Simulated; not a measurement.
# Y2Fe4, PBE: a self-consistent calculation at fixed positions

Program: an electronic-structure code (development build), plane waves with its own PAW datasets. The cell is a known structure type with other elements put in, at an estimated volume. It was generated, and needn't be a real material.

## Input

Lengths are in Å, energies in eV and positions fractional. Keys for the starting density, mixing and convergence are left out.

```yaml
crystal:
  lattice:
    - [0.0, 3.847065, 3.847065]
    - [3.847065, 0.0, 3.847065]
    - [3.847065, 3.847065, 0.0]
  atoms:
    - { symbol: "Y", position: [0.0, 0.0, 0.0] }
    - { symbol: "Y", position: [0.25, 0.25, 0.25] }
    - { symbol: Fe, position: [0.625, 0.625, 0.625] }
    - { symbol: Fe, position: [0.125, 0.625, 0.625] }
    - { symbol: Fe, position: [0.625, 0.625, 0.125] }
    - { symbol: Fe, position: [0.625, 0.125, 0.625] }
kpoints:
  mp_grid: { grid: [4, 4, 4], shift: [0.0, 0.0, 0.0] }
magnetization:
  spin_polarized: false
scf:
  occupations: { method: fermi_dirac, width: 0.0829 }
  lower_state_search: "off"
hamiltonian:
  pseudopotentials: { kind: paw }
  xc: pbe
basis:
  ecutwfc: 420
```

## Result

- Free energy: -25617.1274 eV per cell, -4269.5212 eV per atom (its zero depends on the PAW datasets)
- Energy extrapolated to zero smearing: -25616.9388 eV per cell
- Valence electrons: 86
- k-points at the start of the run: 8
- Spin: not polarised

Electrons near each atom are the smooth valence density's integral over a sphere (radii in Å: Y 1.40, Fe 1.40). The spheres may overlap, only waves up to 11 Å⁻¹ are summed, and the values aren't ionic charges.

| Atom | Electrons |
|---|---|
| Y 1 | 8.86 |
| Y 2 | 8.86 |
| Fe 3 | 15.43 |
| Fe 4 | 15.43 |
| Fe 5 | 15.43 |
| Fe 6 | 15.43 |

Long-wave Fourier components of the smooth valence density, as its integral over the cell times exp(-iG·r), in electrons:

| h k l | d, Å | Re | Im |
|---|---|---|---|
| 0 1 0 | 4.442 | -11.7 | 11.7 |
| 1 0 0 | 4.442 | -11.7 | 11.7 |
| 1 1 1 | 4.442 | -11.7 | -11.7 |
| 0 0 1 | 4.442 | -11.7 | 11.7 |
| 1 2 1 | 2.720 | 9.20 | 0.00 |
| 1 -1 0 | 2.720 | 9.20 | 0.00 |
| 2 1 1 | 2.720 | 9.20 | 0.00 |
| 0 1 -1 | 2.720 | 9.20 | 0.00 |
| 1 0 -1 | 2.720 | 9.20 | 0.00 |
| 1 1 2 | 2.720 | 9.20 | 0.00 |
| 0 2 1 | 2.320 | 17.2 | 17.2 |
| 1 2 0 | 2.320 | 17.2 | 17.2 |
| 1 -1 1 | 2.320 | 17.2 | -17.2 |
| 1 -1 -1 | 2.320 | 17.2 | 17.2 |

This state isn't known to be the ground state.
